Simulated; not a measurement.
# I2Zn2O8H2, LDA: a self-consistent calculation at fixed positions

Program: an electronic-structure code (development build), plane waves with its own PAW datasets. The cell is a crystal's, with a point defect. It was generated, and needn't be a real material.

## Input

Lengths are in Å, energies in eV and positions fractional. Keys for the starting density, mixing and convergence are left out.

```yaml
crystal:
  lattice:
    - [4.667151, -0.001831, 0.003852]
    - [2.335775, -5.604743, 0.008517]
    - [-0.003118, 0.007424, -6.31514]
  atoms:
    - { symbol: I, position: [0.765597, 0.388015, 0.646182] }
    - { symbol: I, position: [0.15951, 0.609199, 0.143039] }
    - { symbol: Zn, position: [0.462774, 0.002252, 0.90064] }
    - { symbol: O, position: [0.452165, 0.011677, 0.40203] }
    - { symbol: O, position: [0.69524, 0.111579, 0.641956] }
    - { symbol: O, position: [0.822265, 0.880018, 0.145509] }
    - { symbol: O, position: [0.039596, 0.312613, 0.438748] }
    - { symbol: O, position: [0.348032, 0.694666, 0.923299] }
    - { symbol: O, position: [0.573769, 0.31547, 0.428601] }
    - { symbol: Zn, position: [0.889737, 0.677219, 0.919716] }
    - { symbol: O, position: [0.212473, 0.174409, 0.154244] }
    - { symbol: O, position: [0.382658, 0.828053, 0.643818] }
    - { symbol: H, position: [0.021732, 0.338401, 0.137685] }
    - { symbol: H, position: [0.347993, 0.674716, 0.641296] }
kpoints:
  mp_grid: { grid: [4, 3, 3], shift: [0.0, 0.5, 0.0] }
magnetization:
  spin_polarized: false
scf:
  occupations: { method: fermi_dirac, width: 0.1238 }
hamiltonian:
  pseudopotentials: { kind: paw }
  xc: lda
basis:
  ecutwfc: 420
```

## Result

- Free energy: -25642.5120 eV per cell, -1831.6080 eV per atom (its zero depends on the PAW datasets)
- Energy extrapolated to zero smearing: -25642.3469 eV per cell
- Valence electrons: 108
- k-points at the start of the run: 19
- Spin: not polarised

Electrons near each atom are the smooth valence density's integral over a sphere (radii in Å: I 1.40, Zn 1.40, O 0.95, H 0.66). The spheres may overlap, only waves up to 11 Å⁻¹ are summed, and the values aren't ionic charges.

| Atom | Electrons |
|---|---|
| I 1 | 16.46 |
| I 2 | 16.60 |
| Zn 3 | 11.60 |
| O 4 | 5.18 |
| O 5 | 5.63 |
| O 6 | 5.80 |
| O 7 | 5.70 |
| O 8 | 5.77 |
| O 9 | 5.69 |
| Zn 10 | 13.30 |
| O 11 | 5.65 |
| O 12 | 5.68 |
| H 13 | 0.90 |
| H 14 | 0.99 |

Long-wave Fourier components of the smooth valence density, as its integral over the cell times exp(-iG·r), in electrons:

| h k l | d, Å | Re | Im |
|---|---|---|---|
| 0 0 1 | 6.315 | 8.16 | 6.14 |
| 0 1 0 | 5.604 | -3.79 | 4.00 |
| 1 1 0 | 4.310 | -11.2 | 1.46 |
| 1 0 0 | 4.307 | -3.10 | 1.50 |
| 0 1 -1 | 4.196 | 2.28 | 27.0 |
| 0 1 1 | 4.187 | 0.61 | 30.1 |
| 1 1 -1 | 3.563 | -32.1 | 9.42 |
| 1 0 -1 | 3.559 | 26.3 | -1.40 |
| 1 0 1 | 3.558 | -8.83 | -24.7 |
| 1 1 1 | 3.556 | 0.56 | 21.9 |
| 0 0 2 | 3.158 | 7.46 | -8.50 |
| 1 2 0 | 2.918 | -29.5 | -5.22 |
| 1 -1 0 | 2.916 | -29.4 | -6.53 |
| 0 2 0 | 2.802 | -2.57 | -3.51 |

This state isn't known to be the ground state.
